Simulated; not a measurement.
# Hg6S4Cl4, r2SCAN: a self-consistent calculation at fixed positions

Program: an electronic-structure code (development build), plane waves with its own PAW datasets. The cell is strained, with displaced atoms. It was generated, and needn't be a real material.

## Input

Lengths are in Å, energies in eV and positions fractional. Keys for the starting density, mixing and convergence are left out.

```yaml
crystal:
  lattice:
    - [-4.242041, 4.447588, 4.376992]
    - [4.346627, -4.425553, 4.459543]
    - [4.309116, 4.492628, -4.354956]
  atoms:
    - { symbol: Hg, position: [0.259642, 0.56446, 0.311809] }
    - { symbol: Hg, position: [0.745485, 0.938394, 0.201583] }
    - { symbol: Hg, position: [0.320264, 0.245725, 0.559142] }
    - { symbol: Hg, position: [0.201765, 0.760675, 0.951719] }
    - { symbol: Hg, position: [0.564043, 0.313472, 0.259167] }
    - { symbol: Hg, position: [0.961865, 0.185166, 0.760495] }
    - { symbol: S, position: [0.530748, 0.529055, 0.535677] }
    - { symbol: S, position: [0.5102, 0.012271, 0.962699] }
    - { symbol: S, position: [0.959861, 0.496611, 0.999367] }
    - { symbol: S, position: [0.984545, 0.954258, 0.49742] }
    - { symbol: Cl, position: [0.027783, 0.028825, 0.031076] }
    - { symbol: Cl, position: [0.507389, 0.012505, 0.490552] }
    - { symbol: Cl, position: [0.471064, 0.495604, 0.997038] }
    - { symbol: Cl, position: [0.001636, 0.492341, 0.511215] }
kpoints:
  mp_grid: { grid: [3, 3, 3], shift: [0.5, 0.5, 0.0] }
magnetization:
  spin_polarized: false
scf:
  occupations: { method: fermi_dirac }
  lower_state_search: "off"
hamiltonian:
  pseudopotentials: { kind: paw }
  xc: r2scan
basis:
  ecutwfc: 500
```

## Result

- Free energy: -90931.1494 eV per cell, -6495.0821 eV per atom (its zero depends on the PAW datasets)
- Energy extrapolated to zero smearing: -90931.1494 eV per cell
- Valence electrons: 172
- k-points at the start of the run: 14
- Spin: not polarised

Electrons near each atom are the smooth valence density's integral over a sphere (radii in Å: Hg 1.40, S 1.32, Cl 1.28). The spheres may overlap, only waves up to 11 Å⁻¹ are summed, and the values aren't ionic charges.

| Atom | Electrons |
|---|---|
| Hg 1 | 18.57 |
| Hg 2 | 18.59 |
| Hg 3 | 18.60 |
| Hg 4 | 18.56 |
| Hg 5 | 18.68 |
| Hg 6 | 18.70 |
| S 7 | 5.50 |
| S 8 | 5.34 |
| S 9 | 5.31 |
| S 10 | 5.48 |
| Cl 11 | 6.22 |
| Cl 12 | 6.22 |
| Cl 13 | 6.21 |
| Cl 14 | 6.21 |

Long-wave Fourier components of the smooth valence density, as the integral over the cell of the density times exp(-iG·r), in electrons:

| h k l | d, Å | Re | Im |
|---|---|---|---|
| 1 0 0 | 6.298 | -2.94 | -20.6 |
| 0 1 -1 | 6.269 | -1.30 | 17.6 |
| 0 0 1 | 6.265 | -0.96 | -20.3 |
| 0 1 0 | 6.257 | 1.64 | -19.1 |
| 1 -1 0 | 6.171 | 2.35 | 17.4 |
| 1 0 -1 | 6.109 | 0.41 | -22.3 |
| 1 -1 1 | 4.470 | -18.1 | 4.41 |
| 1 1 -1 | 4.417 | -18.7 | -2.59 |
| 1 -1 -1 | 4.327 | -19.4 | 0.45 |
| 1 0 1 | 3.662 | 22.4 | 32.4 |
| 1 1 0 | 3.646 | 19.6 | 32.9 |
| 0 1 -2 | 3.620 | 14.2 | 32.5 |
| 0 2 -1 | 3.615 | -20.6 | 33.3 |
| 0 1 1 | 3.613 | 20.7 | 33.6 |

This state isn't known to be the ground state.
